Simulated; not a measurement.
# Ho4In2, PBE: a self-consistent calculation at fixed positions

Program: an electronic-structure code (development build), plane waves with its own PAW datasets. The cell is a known structure type with other elements put in, then strained and with its atoms displaced. It was generated, and needn't be a real material.

## Input

Lengths are in Å, energies in eV and positions fractional. Keys for the starting density, mixing and convergence are left out.

```yaml
crystal:
  lattice:
    - [2.721845, 4.399719, -0.008682]
    - [-2.848618, 4.472911, -0.003662]
    - [-0.006273, -0.008906, 6.878549]
  atoms:
    - { symbol: Ho, position: [0.287846, 0.318107, 0.749597] }
    - { symbol: Ho, position: [0.649693, 0.642844, 0.28343] }
    - { symbol: In, position: [0.347158, 0.351542, 0.241554] }
    - { symbol: In, position: [0.586211, 0.72364, 0.731247] }
    - { symbol: Ho, position: [0.029404, 0.003828, 0.001575] }
    - { symbol: Ho, position: [0.039213, 0.990752, 0.502923] }
kpoints:
  mp_grid: { grid: [4, 4, 3], shift: [0.0, 0.0, 0.5] }
magnetization:
  spin_polarized: false
scf:
  occupations: { method: fermi_dirac }
  lower_state_search: "off"
hamiltonian:
  pseudopotentials: { kind: paw }
  xc: pbe
basis:
  ecutwfc: 420
```

## Result

- Free energy: -56464.9210 eV per cell, -9410.8202 eV per atom (its zero depends on the PAW datasets)
- Energy extrapolated to zero smearing: -56463.6039 eV per cell
- Valence electrons: 110
- k-points at the start of the run: 26
- Spin: not polarised

Electrons near each atom are the smooth valence density's integral over a sphere (radii in Å: Ho 1.40, In 1.40). The spheres may overlap, only waves up to 11 Å⁻¹ are summed, and the values aren't ionic charges.

| Atom | Electrons |
|---|---|
| Ho 1 | 19.03 |
| Ho 2 | 19.05 |
| In 3 | 11.61 |
| In 4 | 11.64 |
| Ho 5 | 18.95 |
| Ho 6 | 19.01 |

Long-wave Fourier components of the smooth valence density, as its integral over the cell times exp(-iG·r), in electrons:

| h k l | d, Å | Re | Im |
|---|---|---|---|
| 0 0 1 | 6.878 | -4.77 | 0.52 |
| 0 1 0 | 4.776 | 8.65 | 0.26 |
| 1 0 0 | 4.659 | 4.57 | -13.2 |
| 1 1 0 | 4.435 | 8.42 | -12.3 |
| 0 1 1 | 3.923 | 11.9 | 1.96 |
| 0 1 -1 | 3.923 | -7.92 | -12.6 |
| 1 0 -1 | 3.863 | -12.7 | -5.55 |
| 1 0 1 | 3.852 | 18.3 | 0.33 |
| 1 1 -1 | 3.732 | 8.23 | 12.7 |
| 1 1 1 | 3.723 | -6.14 | -4.30 |
| 0 0 2 | 3.439 | -15.5 | 2.22 |
| 0 1 2 | 2.791 | 40.6 | -1.40 |
| 0 1 -2 | 2.791 | 46.8 | 5.14 |
| 1 -1 0 | 2.784 | 62.1 | 1.45 |

This state isn't known to be the ground state.
